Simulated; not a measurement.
# S4GeHgCu2, PBE: a self-consistent calculation at fixed positions

Program: an electronic-structure code (development build), plane waves with its own PAW datasets. The cell is strained, with displaced atoms. It was generated, and needn't be a real material.

## Input

Lengths are in Å, energies in eV and positions fractional. Keys for the starting density, mixing and convergence are left out.

```yaml
crystal:
  lattice:
    - [-0.012025, 5.598158, 0.041266]
    - [5.600279, -0.012025, 0.008799]
    - [2.785675, 2.753427, -5.333731]
  atoms:
    - { symbol: S, position: [0.457517, 0.420855, 0.70651] }
    - { symbol: S, position: [0.572084, 0.106126, 0.308809] }
    - { symbol: S, position: [0.864162, 0.87131, 0.736701] }
    - { symbol: S, position: [0.160867, 0.594266, 0.256686] }
    - { symbol: Ge, position: [0.478155, 0.462191, 0.032918] }
    - { symbol: Hg, position: [0.03702, 0.024255, 0.955293] }
    - { symbol: Cu, position: [0.743751, 0.2774, 0.472149] }
    - { symbol: Cu, position: [0.249389, 0.763574, 0.483791] }
kpoints:
  mp_grid: { grid: [4, 4, 4], shift: [0.5, 0.5, 0.5] }
magnetization:
  spin_polarized: false
scf:
  occupations: { method: methfessel_paxton, width: 0.0485 }
hamiltonian:
  pseudopotentials: { kind: paw }
  xc: pbe
basis:
  ecutwfc: 420
```

## Result

- Free energy: -34968.6422 eV per cell, -4371.0803 eV per atom (its zero depends on the PAW datasets)
- Energy extrapolated to zero smearing: -34968.6422 eV per cell
- Valence electrons: 96
- k-points at the start of the run: 32
- Spin: not polarised

Electrons near each atom are the smooth valence density's integral over a sphere (radii in Å: S 1.32, Ge 1.40, Hg 1.40, Cu 1.40). The spheres may overlap, only waves up to 11 Å⁻¹ are summed, and the values aren't ionic charges.

| Atom | Electrons |
|---|---|
| S 1 | 5.42 |
| S 2 | 5.49 |
| S 3 | 5.32 |
| S 4 | 5.47 |
| Ge 5 | 13.09 |
| Hg 6 | 18.53 |
| Cu 7 | 18.81 |
| Cu 8 | 18.70 |

Long-wave Fourier components of the smooth valence density, as its integral over the cell times exp(-iG·r), in electrons:

| h k l | d, Å | Re | Im |
|---|---|---|---|
| 0 0 1 | 5.358 | -9.61 | -2.38 |
| 1 0 0 | 4.992 | 0.80 | -5.07 |
| 0 1 0 | 4.970 | 2.41 | -4.25 |
| 0 1 1 | 4.957 | 3.28 | 2.71 |
| 1 0 1 | 4.932 | 4.66 | 1.61 |
| 1 -1 0 | 3.968 | -5.79 | -7.07 |
| 1 1 1 | 3.950 | -6.04 | 0.53 |
| 1 -1 -1 | 3.201 | 51.0 | -13.8 |
| 1 1 0 | 3.199 | 51.8 | 5.89 |
| 1 -1 1 | 3.176 | 51.9 | 19.2 |
| 1 1 2 | 3.161 | 50.8 | -4.14 |
| 1 0 -1 | 3.032 | 5.21 | -9.74 |
| 0 1 -1 | 3.016 | 5.53 | -9.10 |
| 0 1 2 | 3.007 | 4.44 | 7.84 |

This state isn't known to be the ground state.
